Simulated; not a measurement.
# GaCo2V, r2SCAN: a self-consistent calculation at fixed positions

Program: an electronic-structure code (development build), plane waves with its own PAW datasets. The cell is a known structure type with other elements put in, at an estimated volume. It was generated, and needn't be a real material.

## Input

Lengths are in Å, energies in eV and positions fractional. Keys for the starting density, mixing and convergence are left out.

```yaml
crystal:
  lattice:
    - [0.0, 2.824031, 2.824031]
    - [2.824031, 0.0, 2.824031]
    - [2.824031, 2.824031, 0.0]
  atoms:
    - { symbol: Ga, position: [0.5, 0.5, 0.5] }
    - { symbol: Co, position: [0.25, 0.25, 0.25] }
    - { symbol: Co, position: [0.75, 0.75, 0.75] }
    - { symbol: V, position: [0.0, 0.0, 0.0] }
kpoints:
  mp_grid: { grid: [6, 6, 6], shift: [0.0, 0.0, 0.0] }
magnetization:
  spin_polarized: false
scf:
  occupations: { method: methfessel_paxton, width: 0.0503 }
  lower_state_search: "off"
hamiltonian:
  pseudopotentials: { kind: paw }
  xc: r2scan
basis:
  ecutwfc: 500
```

## Result

- Free energy: -16971.0250 eV per cell, -4242.7562 eV per atom (its zero depends on the PAW datasets)
- Energy extrapolated to zero smearing: -16971.0245 eV per cell
- Valence electrons: 60
- k-points at the start of the run: 16
- Spin: not polarised

Electrons near each atom are the smooth valence density's integral over a sphere (radii in Å: Ga 1.40, Co 1.39, V 1.40). The spheres may overlap, only waves up to 11 Å⁻¹ are summed, and the values aren't ionic charges.

| Atom | Electrons |
|---|---|
| Ga 1 | 12.69 |
| Co 2 | 17.18 |
| Co 3 | 17.18 |
| V 4 | 12.64 |

Long-wave Fourier components of the smooth valence density, as its integral over the cell times exp(-iG·r), in electrons:

| h k l | d, Å | Re | Im |
|---|---|---|---|
| 0 0 1 | 3.261 | -0.70 | 0.00 |
| 0 1 0 | 3.261 | -0.70 | 0.00 |
| 1 0 0 | 3.261 | -0.70 | 0.00 |
| 1 1 1 | 3.261 | -0.70 | 0.00 |
| 0 1 1 | 2.824 | -7.77 | 0.00 |
| 1 0 1 | 2.824 | -7.77 | 0.00 |
| 1 1 0 | 2.824 | -7.77 | 0.00 |
| 1 2 1 | 1.997 | 31.6 | 0.00 |
| 2 1 1 | 1.997 | 31.6 | 0.00 |
| 0 1 -1 | 1.997 | 31.6 | 0.00 |
| 1 0 -1 | 1.997 | 31.6 | 0.00 |
| 1 1 2 | 1.997 | 31.6 | 0.00 |
| 1 -1 0 | 1.997 | 31.6 | 0.00 |
| 0 1 2 | 1.703 | -1.51 | 0.00 |

This state isn't known to be the ground state.
